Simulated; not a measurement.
# Cs2Sb6Ni, LDA with spin-orbit coupling: a self-consistent calculation at fixed positions

Program: an electronic-structure code (development build), plane waves with its own PAW datasets. The cell is a known structure type with other elements put in, at an estimated volume. It was generated, and needn't be a real material.

## Input

Lengths are in Å, energies in eV and positions fractional. Keys for the starting density, mixing and convergence are left out.

```yaml
crystal:
  lattice:
    - [0.0, 5.290164, 5.290164]
    - [5.290164, 0.0, 5.290164]
    - [5.290164, 5.290164, 0.0]
  atoms:
    - { symbol: Cs, position: [0.25, 0.25, 0.25] }
    - { symbol: Cs, position: [0.75, 0.75, 0.75] }
    - { symbol: Sb, position: [0.805, 0.195, 0.195] }
    - { symbol: Sb, position: [0.195, 0.805, 0.195] }
    - { symbol: Sb, position: [0.195, 0.805, 0.805] }
    - { symbol: Sb, position: [0.805, 0.195, 0.805] }
    - { symbol: Sb, position: [0.195, 0.195, 0.805] }
    - { symbol: Sb, position: [0.805, 0.805, 0.195] }
    - { symbol: Ni, position: [0.0, 0.0, 0.0] }
kpoints:
  mp_grid: { grid: [3, 3, 3], shift: [0.0, 0.0, 0.0] }
magnetization:
  noncollinear: true
  spin_orbit: true
scf:
  occupations: { method: cold, width: 0.1183 }
hamiltonian:
  pseudopotentials: { kind: paw_fr }
  xc: lda
basis:
  ecutwfc: 420
```

## Result

- Free energy: -54812.0305 eV per cell, -6090.2256 eV per atom (its zero depends on the PAW datasets)
- Energy extrapolated to zero smearing: -54812.0169 eV per cell
- Valence electrons: 126
- k-points at the start of the run: 4
- Spin: spinor wavefunctions, with every site's spin moment under 0.01 μB

Electrons near each atom are the smooth valence density's integral over a sphere (radii in Å: Cs 1.40, Sb 1.40, Ni 1.38). The spheres may overlap, only waves up to 11 Å⁻¹ are summed, and the values aren't ionic charges.

| Atom | Electrons |
|---|---|
| Cs 1 | 6.68 |
| Cs 2 | 6.68 |
| Sb 3 | 13.54 |
| Sb 4 | 13.54 |
| Sb 5 | 13.54 |
| Sb 6 | 13.54 |
| Sb 7 | 13.54 |
| Sb 8 | 13.54 |
| Ni 9 | 20.88 |

Long-wave Fourier components of the smooth valence density, as its integral over the cell times exp(-iG·r), in electrons:

| h k l | d, Å | Re | Im |
|---|---|---|---|
| 0 0 1 | 6.109 | 42.9 | 0.00 |
| 0 1 0 | 6.109 | 42.9 | 0.00 |
| 1 0 0 | 6.109 | 42.9 | 0.00 |
| 1 1 1 | 6.109 | 42.9 | 0.00 |
| 0 1 1 | 5.290 | 34.5 | 0.00 |
| 1 0 1 | 5.290 | 34.5 | 0.00 |
| 1 1 0 | 5.290 | 34.5 | 0.00 |
| 0 1 -1 | 3.741 | 12.2 | 0.00 |
| 1 0 -1 | 3.741 | 12.2 | 0.00 |
| 1 1 2 | 3.741 | 12.2 | 0.00 |
| 1 2 1 | 3.741 | 12.2 | 0.00 |
| 1 -1 0 | 3.741 | 12.2 | 0.00 |
| 2 1 1 | 3.741 | 12.2 | 0.00 |
| 0 1 2 | 3.190 | 10.7 | 0.00 |

This state isn't known to be the ground state.
